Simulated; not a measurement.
# I4Ge4, PBEsol: a self-consistent calculation at fixed positions

Program: an electronic-structure code (development build), plane waves with its own PAW datasets. The cell is a known structure type with other elements put in, at an estimated volume. It was generated, and needn't be a real material.

## Input

Lengths are in Å, energies in eV and positions fractional. Keys for the starting density, mixing and convergence are left out.

```yaml
crystal:
  lattice:
    - [0.0, 3.863887, 0.0]
    - [7.10643, -1.931944, 0.0]
    - [-0.267322, 1.931944, -8.725373]
  atoms:
    - { symbol: I, position: [0.65374, 0.12497, 0.81749] }
    - { symbol: I, position: [0.34626, 0.87503, 0.18251] }
    - { symbol: Ge, position: [0.92917, 0.69017, 0.83183] }
    - { symbol: Ge, position: [0.07083, 0.30983, 0.16817] }
    - { symbol: I, position: [0.11073, 0.77307, 0.55161] }
    - { symbol: I, position: [0.88927, 0.22693, 0.44839] }
    - { symbol: Ge, position: [0.30659, 0.42726, 0.81408] }
    - { symbol: Ge, position: [0.69341, 0.57274, 0.18592] }
kpoints:
  mp_grid: { grid: [5, 3, 2], shift: [0.5, 0.5, 0.5] }
magnetization:
  spin_polarized: false
scf:
  occupations: { method: methfessel_paxton, width: 0.0121 }
  lower_state_search: "off"
hamiltonian:
  pseudopotentials: { kind: paw }
  xc: pbesol
basis:
  ecutwfc: 420
```

## Result

- Free energy: -46740.4905 eV per cell, -5842.5613 eV per atom (its zero depends on the PAW datasets)
- Energy extrapolated to zero smearing: -46740.4905 eV per cell
- Valence electrons: 124
- k-points at the start of the run: 15
- Spin: not polarised

Electrons near each atom are the smooth valence density's integral over a sphere (radii in Å: I 1.40, Ge 1.40). The spheres may overlap, only waves up to 11 Å⁻¹ are summed, and the values aren't ionic charges.

| Atom | Electrons |
|---|---|
| I 1 | 15.03 |
| I 2 | 15.03 |
| Ge 3 | 12.72 |
| Ge 4 | 12.72 |
| I 5 | 15.07 |
| I 6 | 15.07 |
| Ge 7 | 12.60 |
| Ge 8 | 12.60 |

Long-wave Fourier components of the smooth valence density, as its integral over the cell times exp(-iG·r), in electrons:

| h k l | d, Å | Re | Im |
|---|---|---|---|
| 0 0 1 | 8.725 | 6.34 | 0.00 |
| 0 1 0 | 7.103 | -6.47 | 0.00 |
| 0 1 -1 | 5.593 | -8.04 | 0.00 |
| 0 1 1 | 5.428 | -9.12 | 0.00 |
| 0 0 2 | 4.363 | -23.8 | 0.00 |
| 0 1 -2 | 3.769 | -7.65 | 0.00 |
| 0 1 2 | 3.668 | 25.3 | 0.00 |
| 1 0 0 | 3.652 | 16.4 | 0.00 |
| 1 -1 1 | 3.652 | 16.4 | 0.00 |
| 1 -1 0 | 3.640 | -18.5 | 0.00 |
| 1 0 1 | 3.640 | -18.5 | 0.00 |
| 0 2 0 | 3.551 | -24.5 | 0.00 |
| 0 2 -1 | 3.325 | 2.08 | 0.00 |
| 0 2 1 | 3.255 | 32.2 | 0.00 |

This state isn't known to be the ground state.
